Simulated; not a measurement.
# BeCrF6, PBEsol: a self-consistent calculation at fixed positions

Program: an electronic-structure code (development build), plane waves with its own PAW datasets. The cell is a known structure type with other elements put in, then strained and with its atoms displaced. It was generated, and needn't be a real material.

## Input

Lengths are in Å, energies in eV and positions fractional. Keys for the starting density, mixing and convergence are left out.

```yaml
crystal:
  lattice:
    - [2.455388, 4.265765, 0.041426]
    - [-2.47231, 4.275535, 0.039475]
    - [0.007421, -2.804466, 4.439542]
  atoms:
    - { symbol: Be, position: [0.525873, 0.494274, 0.505595] }
    - { symbol: Cr, position: [0.011824, 0.992008, 0.00558] }
    - { symbol: F, position: [0.207726, 0.599364, 0.754603] }
    - { symbol: F, position: [0.925013, 0.198894, 0.777139] }
    - { symbol: F, position: [0.647384, 0.91698, 0.764797] }
    - { symbol: F, position: [0.790091, 0.340387, 0.230556] }
    - { symbol: F, position: [0.085437, 0.792976, 0.260061] }
    - { symbol: F, position: [0.387479, 0.047954, 0.203724] }
kpoints:
  mp_grid: { grid: [5, 5, 4], shift: [0.5, 0.0, 0.0] }
magnetization:
  spin_polarized: false
scf:
  occupations: { method: fermi_dirac }
  lower_state_search: "off"
hamiltonian:
  pseudopotentials: { kind: paw }
  xc: pbesol
basis:
  ecutwfc: 420
```

## Result

- Free energy: -8242.6079 eV per cell, -1030.3260 eV per atom (its zero depends on the PAW datasets)
- Energy extrapolated to zero smearing: -8242.4364 eV per cell
- Valence electrons: 58
- k-points at the start of the run: 51
- Spin: not polarised

Electrons near each atom are the smooth valence density's integral over a sphere (radii in Å: Be 1.31, Cr 1.40, F 0.96). The spheres may overlap, only waves up to 11 Å⁻¹ are summed, and the values aren't ionic charges.

| Atom | Electrons |
|---|---|
| Be 1 | 1.05 |
| Cr 2 | 16.40 |
| F 3 | 6.68 |
| F 4 | 6.75 |
| F 5 | 6.72 |
| F 6 | 6.74 |
| F 7 | 6.70 |
| F 8 | 6.71 |

Long-wave Fourier components of the smooth valence density, as its integral over the cell times exp(-iG·r), in electrons:

| h k l | d, Å | Re | Im |
|---|---|---|---|
| 0 0 1 | 4.466 | 14.4 | -0.15 |
| 0 1 0 | 4.083 | 16.6 | 0.31 |
| 1 0 0 | 4.072 | 15.6 | -0.16 |
| 1 1 -1 | 4.046 | 15.4 | 0.67 |
| 1 1 0 | 3.632 | 14.2 | 0.88 |
| 0 1 -1 | 3.590 | 14.0 | 0.51 |
| 1 0 -1 | 3.579 | 12.2 | -0.89 |
| 0 1 1 | 2.648 | 8.50 | -3.08 |
| 1 0 1 | 2.646 | 5.47 | 0.32 |
| 1 1 -2 | 2.611 | 6.61 | -3.79 |
| 1 2 -1 | 2.469 | -5.00 | -1.60 |
| 1 -1 0 | 2.464 | -5.43 | 1.35 |
| 2 1 -1 | 2.461 | -4.12 | 0.68 |
| 1 1 1 | 2.289 | 1.86 | -3.53 |

This state isn't known to be the ground state.
